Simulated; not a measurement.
# Ni3CMg, PBE: a self-consistent calculation at fixed positions

Program: an electronic-structure code (development build), plane waves with its own PAW datasets. The cell is a crystal's, with a point defect. It was generated, and needn't be a real material.

## Input

Lengths are in Å, energies in eV and positions fractional. Keys for the starting density, mixing and convergence are left out.

```yaml
crystal:
  lattice:
    - [3.861989, -0.006441, -0.007358]
    - [-0.006441, 3.913732, 0.023734]
    - [-0.007358, 0.023734, 3.952659]
  atoms:
    - { symbol: Ni, position: [0.004385, 0.058615, 0.036548] }
    - { symbol: C, position: [0.50398, 0.531921, 0.482255] }
    - { symbol: Ni, position: [0.065975, 0.519699, 0.485275] }
    - { symbol: Ni, position: [0.463212, 0.052543, 0.567493] }
    - { symbol: Mg, position: [0.455585, 0.505057, 0.983461] }
kpoints:
  mp_grid: { grid: [5, 5, 5], shift: [0.5, 0.5, 0.0] }
magnetization:
  spin_polarized: false
scf:
  occupations: { method: fermi_dirac }
  lower_state_search: "off"
hamiltonian:
  pseudopotentials: { kind: paw }
  xc: pbe
basis:
  ecutwfc: 420
```

## Result

- Free energy: -19691.6190 eV per cell, -3938.3238 eV per atom (its zero depends on the PAW datasets)
- Energy extrapolated to zero smearing: -19691.5449 eV per cell
- Valence electrons: 68
- k-points at the start of the run: 63
- Spin: not polarised

Electrons near each atom are the smooth valence density's integral over a sphere (radii in Å: Ni 1.38, C 1.06, Mg 1.40). The spheres may overlap, only waves up to 11 Å⁻¹ are summed, and the values aren't ionic charges.

| Atom | Electrons |
|---|---|
| Ni 1 | 17.40 |
| C 2 | 4.12 |
| Ni 3 | 18.28 |
| Ni 4 | 17.98 |
| Mg 5 | 9.84 |

Long-wave Fourier components of the smooth valence density, as its integral over the cell times exp(-iG·r), in electrons:

| h k l | d, Å | Re | Im |
|---|---|---|---|
| 0 0 1 | 3.952 | -9.11 | 1.90 |
| 0 1 0 | 3.913 | 2.62 | -7.69 |
| 1 0 0 | 3.862 | 3.67 | -12.1 |
| 0 1 1 | 2.798 | 9.71 | 0.51 |
| 1 0 -1 | 2.767 | 7.12 | 15.4 |
| 0 1 -1 | 2.764 | 7.89 | -5.61 |
| 1 0 1 | 2.757 | 8.80 | -4.07 |
| 1 -1 0 | 2.753 | -2.51 | 3.65 |
| 1 1 0 | 2.744 | -3.36 | 4.15 |
| 1 -1 -1 | 2.271 | 31.2 | 12.7 |
| 1 1 1 | 2.260 | 33.8 | -15.2 |
| 1 1 -1 | 2.248 | 36.0 | -3.67 |
| 1 -1 1 | 2.248 | 38.0 | 2.59 |
| 0 0 2 | 1.976 | 32.9 | -9.05 |

This state isn't known to be the ground state.
